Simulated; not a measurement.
# CAs2Eu4, r2SCAN: a self-consistent calculation at fixed positions

Program: an electronic-structure code (development build), plane waves with its own PAW datasets. The cell is a known structure type with other elements put in, at an estimated volume. It was generated, and needn't be a real material.

## Input

Lengths are in Å, energies in eV and positions fractional. Keys for the starting density, mixing and convergence are left out.

```yaml
crystal:
  lattice:
    - [0.0, 4.75757675, 0.0]
    - [4.75757675, 0.0, 0.0]
    - [2.37878838, 2.37878838, -8.03781686]
  atoms:
    - { symbol: C, position: [0.5, 0.5, 0.0] }
    - { symbol: As, position: [0.1356, 0.1356, 0.7288] }
    - { symbol: As, position: [0.8644, 0.8644, 0.2712] }
    - { symbol: Eu, position: [0.3261, 0.3261, 0.3478] }
    - { symbol: Eu, position: [0.6739, 0.6739, 0.6522] }
    - { symbol: Eu, position: [0.5, 0.0, 0.0] }
    - { symbol: Eu, position: [0.0, 0.5, 0.0] }
kpoints:
  mp_grid: { grid: [4, 4, 3], shift: [0.0, 0.0, 0.5] }
magnetization:
  spin_polarized: true
scf:
  occupations: { method: fermi_dirac, width: 0.0164 }
hamiltonian:
  pseudopotentials: { kind: paw }
  xc: r2scan
basis:
  ecutwfc: 500
```

## Result

- Free energy: -45107.8344 eV per cell, -6443.9763 eV per atom (its zero depends on the PAW datasets)
- Energy extrapolated to zero smearing: -45107.8313 eV per cell
- Valence electrons: 102
- k-points at the start of the run: 17
- Spin: collinear
- Total spin moment of the cell: about 27.0 μB

Electrons near each atom are the smooth valence density's integral over a sphere (radii in Å: C 1.06, As 1.40, Eu 1.40). The spheres may overlap, only waves up to 11 Å⁻¹ are summed, and the values aren't ionic charges. The spin moments are the program's own, from other spheres that don't overlap.

| Atom | Electrons | Spin moment, μB |
|---|---|---|
| C 1 | 3.74 | -0.12 |
| As 2 | 14.11 | -0.14 |
| As 3 | 14.11 | -0.14 |
| Eu 4 | 14.75 | 6.73 |
| Eu 5 | 14.75 | 6.73 |
| Eu 6 | 14.97 | 6.42 |
| Eu 7 | 14.97 | 6.42 |

Long-wave Fourier components of the smooth valence density, as its integral over the cell times exp(-iG·r), in electrons:

| h k l | d, Å | Re | Im |
|---|---|---|---|
| 0 0 1 | 8.038 | 13.2 | 0.00 |
| 0 1 0 | 4.562 | 1.34 | 0.00 |
| 0 1 1 | 4.562 | 1.34 | 0.00 |
| 1 0 0 | 4.562 | 1.34 | 0.00 |
| 1 0 1 | 4.562 | 1.34 | 0.00 |
| 0 0 2 | 4.019 | -3.93 | 0.00 |
| 0 1 -1 | 3.558 | 0.20 | 0.00 |
| 1 0 -1 | 3.558 | 0.20 | 0.00 |
| 0 1 2 | 3.558 | 0.20 | 0.00 |
| 1 0 2 | 3.558 | 0.20 | 0.00 |
| 1 1 1 | 3.364 | 24.8 | 0.00 |
| 1 -1 0 | 3.364 | 24.8 | 0.00 |
| 1 1 0 | 3.103 | -31.7 | 0.00 |
| 1 1 2 | 3.103 | -31.7 | 0.00 |

This state isn't known to be the ground state.
